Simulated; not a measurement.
# Mo2P2O10, PBE: a self-consistent calculation at fixed positions

Program: an electronic-structure code (development build), plane waves with its own PAW datasets. The cell is strained, with displaced atoms. It was generated, and needn't be a real material.

## Input

Lengths are in Å, energies in eV and positions fractional. Keys for the starting density, mixing and convergence are left out.

```yaml
crystal:
  lattice:
    - [3.675644, 3.582803, -0.018041]
    - [3.692796, -3.600411, -0.006766]
    - [3.464781, 0.001798, -6.362577]
  atoms:
    - { symbol: Mo, position: [0.743243, 0.268822, 0.48862] }
    - { symbol: Mo, position: [0.261195, 0.783024, 0.99004] }
    - { symbol: P, position: [0.86722, 0.626618, 0.78123] }
    - { symbol: P, position: [0.584621, 0.861753, 0.281786] }
    - { symbol: O, position: [0.068256, 0.405819, 0.273123] }
    - { symbol: O, position: [0.457299, 0.06018, 0.767967] }
    - { symbol: O, position: [0.89017, 0.91009, 0.576535] }
    - { symbol: O, position: [0.865123, 0.933188, 0.063514] }
    - { symbol: O, position: [0.122353, 0.581627, 0.84228] }
    - { symbol: O, position: [0.544778, 0.079793, 0.385335] }
    - { symbol: O, position: [0.787672, 0.350973, 0.720754] }
    - { symbol: O, position: [0.34442, 0.808098, 0.227407] }
    - { symbol: O, position: [0.56006, 0.546831, 0.967292] }
    - { symbol: O, position: [0.551417, 0.562743, 0.444145] }
kpoints:
  mp_grid: { grid: [4, 4, 3], shift: [0.5, 0.0, 0.5] }
magnetization:
  spin_polarized: false
scf:
  occupations: { method: fermi_dirac }
  lower_state_search: "off"
hamiltonian:
  pseudopotentials: { kind: paw }
  xc: pbe
basis:
  ecutwfc: 420
```

## Result

- Free energy: -17097.2613 eV per cell, -1221.2329 eV per atom (its zero depends on the PAW datasets)
- Energy extrapolated to zero smearing: -17097.1254 eV per cell
- Valence electrons: 98
- k-points at the start of the run: 24
- Spin: not polarised

Electrons near each atom are the smooth valence density's integral over a sphere (radii in Å: Mo 1.40, P 1.39, O 0.95). The spheres may overlap, only waves up to 11 Å⁻¹ are summed, and the values aren't ionic charges.

| Atom | Electrons |
|---|---|
| Mo 1 | 14.07 |
| Mo 2 | 13.51 |
| P 3 | 8.09 |
| P 4 | 9.45 |
| O 5 | 5.70 |
| O 6 | 5.82 |
| O 7 | 5.82 |
| O 8 | 5.75 |
| O 9 | 5.92 |
| O 10 | 5.97 |
| O 11 | 5.78 |
| O 12 | 6.02 |
| O 13 | 5.84 |
| O 14 | 6.02 |

Long-wave Fourier components of the smooth valence density, as its integral over the cell times exp(-iG·r), in electrons:

| h k l | d, Å | Re | Im |
|---|---|---|---|
| 0 0 1 | 6.351 | -1.10 | 0.50 |
| 0 1 0 | 4.817 | -0.58 | 8.72 |
| 1 0 0 | 4.789 | -7.43 | 9.72 |
| 0 1 1 | 4.737 | 1.70 | 19.1 |
| 1 0 1 | 4.725 | -1.34 | -17.6 |
| 1 1 1 | 3.682 | -2.80 | -0.29 |
| 1 -1 0 | 3.592 | -23.7 | 0.62 |
| 0 1 -1 | 3.311 | -3.94 | 23.7 |
| 1 0 -1 | 3.297 | 7.98 | -24.0 |
| 1 0 2 | 3.235 | 1.64 | -2.01 |
| 0 1 2 | 3.234 | 3.34 | -4.93 |
| 1 1 0 | 3.230 | 14.2 | -0.65 |
| 0 0 2 | 3.175 | 7.31 | 9.39 |
| 1 1 2 | 3.143 | 30.3 | -1.92 |

This state isn't known to be the ground state.
